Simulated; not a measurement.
# N4P2Li2, a composed functional: a self-consistent calculation at fixed positions

Program: an electronic-structure code (development build), plane waves with its own PAW datasets. The cell matches entry 1540914 of the Crystallography Open Database, at 0.996 times its volume per atom.

## Input

Lengths are in Å, energies in eV and positions fractional. Keys for the starting density, mixing and convergence are left out.

```yaml
crystal:
  lattice:
    - [0.0, 4.568198, 0.0]
    - [4.568198, 0.0, 0.0]
    - [2.284099, 2.284099, -3.553709]
  atoms:
    - { symbol: "N", position: [0.375, 0.2949, 0.75] }
    - { symbol: "N", position: [0.7051, 0.125, 0.25] }
    - { symbol: "N", position: [0.875, 0.9551, 0.75] }
    - { symbol: "N", position: [0.0449, 0.625, 0.25] }
    - { symbol: P, position: [0.0, 0.0, 0.0] }
    - { symbol: P, position: [0.75, 0.25, 0.5] }
    - { symbol: Li, position: [0.5, 0.5, 0.0] }
    - { symbol: Li, position: [0.25, 0.75, 0.5] }
kpoints:
  mp_grid: { grid: [5, 5, 5], shift: [0.0, 0.0, 0.5] }
magnetization:
  spin_polarized: false
scf:
  occupations: { method: gaussian, width: 0.0102 }
  lower_state_search: "off"
hamiltonian:
  pseudopotentials: { kind: paw }
  xc: { exchange: rpw86, correlation: pbe }
basis:
  ecutwfc: 420
```

## Result

- Free energy: -3510.1847 eV per cell, -438.7731 eV per atom (its zero depends on the PAW datasets)
- Energy extrapolated to zero smearing: -3510.1847 eV per cell
- Valence electrons: 36
- k-points at the start of the run: 18
- Spin: not polarised

Electrons near each atom are the smooth valence density's integral over a sphere (radii in Å: N 1.02, P 1.39, Li 1.40). The spheres may overlap, only waves up to 11 Å⁻¹ are summed, and the values aren't ionic charges.

| Atom | Electrons |
|---|---|
| N 1 | 5.37 |
| N 2 | 5.37 |
| N 3 | 5.37 |
| N 4 | 5.37 |
| P 5 | 7.68 |
| P 6 | 7.68 |
| Li 7 | 3.30 |
| Li 8 | 3.30 |

Long-wave Fourier components of the smooth valence density, as its integral over the cell times exp(-iG·r), in electrons:

| h k l | d, Å | Re | Im |
|---|---|---|---|
| 0 1 0 | 3.843 | 3.03 | -3.03 |
| 0 1 1 | 3.843 | 3.03 | 3.03 |
| 1 0 0 | 3.843 | 3.03 | 3.03 |
| 1 0 1 | 3.843 | 3.03 | -3.03 |
| 1 1 0 | 2.390 | 5.00 | 10.0 |
| 1 1 2 | 2.390 | 5.00 | -10.0 |
| 1 -1 1 | 2.390 | 5.00 | 10.0 |
| 1 -1 -1 | 2.390 | 5.00 | -10.0 |
| 0 2 1 | 2.284 | -3.51 | 0.00 |
| 2 0 1 | 2.284 | -3.51 | 0.00 |
| 0 1 2 | 2.103 | -2.74 | 2.74 |
| 0 1 -1 | 2.103 | -2.74 | -2.74 |
| 1 0 2 | 2.103 | -2.74 | -2.74 |
| 1 0 -1 | 2.103 | -2.74 | 2.74 |

This state isn't known to be the ground state.
